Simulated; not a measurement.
# Br, r2SCAN: a self-consistent calculation at fixed positions

Program: an electronic-structure code (development build), plane waves with its own PAW datasets. The system is an isolated atom, molecule or cluster in a periodic box.

## Input

Lengths are in Å, energies in eV and positions fractional. Keys for the starting density, mixing and convergence are left out.

```yaml
crystal:
  lattice:
    - [8.260856, 0.0, 0.0]
    - [0.0, 9.120484, 0.0]
    - [0.0, 0.0, 8.384825]
  atoms:
    - { symbol: Br, position: [0.027269, 0.303528, 0.849424] }
kpoints:
  mp_grid: { grid: [1, 1, 1], shift: [0.0, 0.0, 0.0] }
magnetization:
  spin_polarized: false
scf:
  occupations: { method: fermi_dirac, width: 0.0873 }
  lower_state_search: "off"
hamiltonian:
  pseudopotentials: { kind: paw }
  xc: r2scan
basis:
  ecutwfc: 500
```

## Result

- Free energy: -2791.2435 eV per cell, -2791.2435 eV per atom (its zero depends on the PAW datasets)
- Energy extrapolated to zero smearing: -2791.1255 eV per cell
- Valence electrons: 7
- k-points at the start of the run: 1
- Spin: not polarised

Electrons near each atom are the smooth valence density's integral over a sphere (radii in Å: Br 1.40). The spheres may overlap, only waves up to 11 Å⁻¹ are summed, and the values aren't ionic charges.

| Atom | Electrons |
|---|---|
| Br 1 | 5.72 |

Long-wave Fourier components of the smooth valence density, as its integral over the cell times exp(-iG·r), in electrons:

| h k l | d, Å | Re | Im |
|---|---|---|---|
| 0 1 0 | 9.120 | -2.09 | -5.97 |
| 0 0 1 | 8.385 | 3.63 | 5.03 |
| 1 0 0 | 8.261 | 6.10 | -1.05 |
| 0 1 1 | 6.173 | 3.21 | -4.60 |
| 0 1 -1 | 6.173 | -5.38 | -1.60 |
| 1 1 0 | 6.123 | -2.72 | -4.89 |
| 1 -1 0 | 6.123 | -0.92 | 5.52 |
| 1 0 1 | 5.885 | 3.92 | 3.84 |
| 1 0 -1 | 5.885 | 2.41 | -4.94 |
| 1 1 1 | 4.945 | 2.11 | -4.50 |
| 1 1 -1 | 4.945 | -4.94 | -0.58 |
| 1 -1 1 | 4.945 | -4.45 | 2.21 |
| 1 -1 -1 | 4.945 | 3.50 | 3.53 |
| 0 2 0 | 4.560 | -3.66 | 2.92 |

This state isn't known to be the ground state.
